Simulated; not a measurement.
# Pb2Ba2, a composed functional: a self-consistent calculation at fixed positions

Program: an electronic-structure code (development build), plane waves with its own PAW datasets. The cell is a known structure type with other elements put in, at an estimated volume. It was generated, and needn't be a real material.

## Input

Lengths are in Å, energies in eV and positions fractional. Keys for the starting density, mixing and convergence are left out.

```yaml
crystal:
  lattice:
    - [5.491023, 0.0, 0.0]
    - [0.0, 5.491023, 0.0]
    - [0.0, 0.0, 4.797761]
  atoms:
    - { symbol: Pb, position: [0.0, 0.0, 0.0] }
    - { symbol: Pb, position: [0.5, 0.5, 0.0] }
    - { symbol: Ba, position: [0.0, 0.5, 0.5] }
    - { symbol: Ba, position: [0.5, 0.0, 0.5] }
kpoints:
  mp_grid: { grid: [4, 4, 4], shift: [0.5, 0.5, 0.0] }
magnetization:
  spin_polarized: false
scf:
  occupations: { method: gaussian, width: 0.1537 }
  lower_state_search: "off"
hamiltonian:
  pseudopotentials: { kind: paw }
  xc: { exchange: slater, correlation: pbe }
basis:
  ecutwfc: 420
```

## Result

- Free energy: -34444.3185 eV per cell, -8611.0796 eV per atom (its zero depends on the PAW datasets)
- Energy extrapolated to zero smearing: -34444.3001 eV per cell
- Valence electrons: 48
- k-points at the start of the run: 9
- Spin: not polarised

Electrons near each atom are the smooth valence density's integral over a sphere (radii in Å: Pb 1.40, Ba 1.40). The spheres may overlap, only waves up to 11 Å⁻¹ are summed, and the values aren't ionic charges.

| Atom | Electrons |
|---|---|
| Pb 1 | 12.02 |
| Pb 2 | 12.02 |
| Ba 3 | 7.37 |
| Ba 4 | 7.37 |

Long-wave Fourier components of the smooth valence density, as the integral over the cell of the density times exp(-iG·r), in electrons:

| h k l | d, Å | Re | Im |
|---|---|---|---|
| 0 0 1 | 4.798 | 9.00 | 0.00 |
| 1 1 0 | 3.883 | 8.89 | 0.00 |
| 1 -1 0 | 3.883 | 8.89 | 0.00 |
| 1 1 1 | 3.018 | 21.7 | 0.00 |
| 1 1 -1 | 3.018 | 21.7 | 0.00 |
| 1 -1 1 | 3.018 | 21.7 | 0.00 |
| 1 -1 -1 | 3.018 | 21.7 | 0.00 |
| 0 2 0 | 2.745 | 19.2 | 0.00 |
| 2 0 0 | 2.745 | 19.2 | 0.00 |
| 0 0 2 | 2.399 | 15.0 | 0.00 |
| 0 2 1 | 2.383 | 7.05 | 0.00 |
| 0 2 -1 | 2.383 | 7.05 | 0.00 |
| 2 0 1 | 2.383 | 7.05 | 0.00 |
| 2 0 -1 | 2.383 | 7.05 | 0.00 |

This state isn't known to be the ground state.
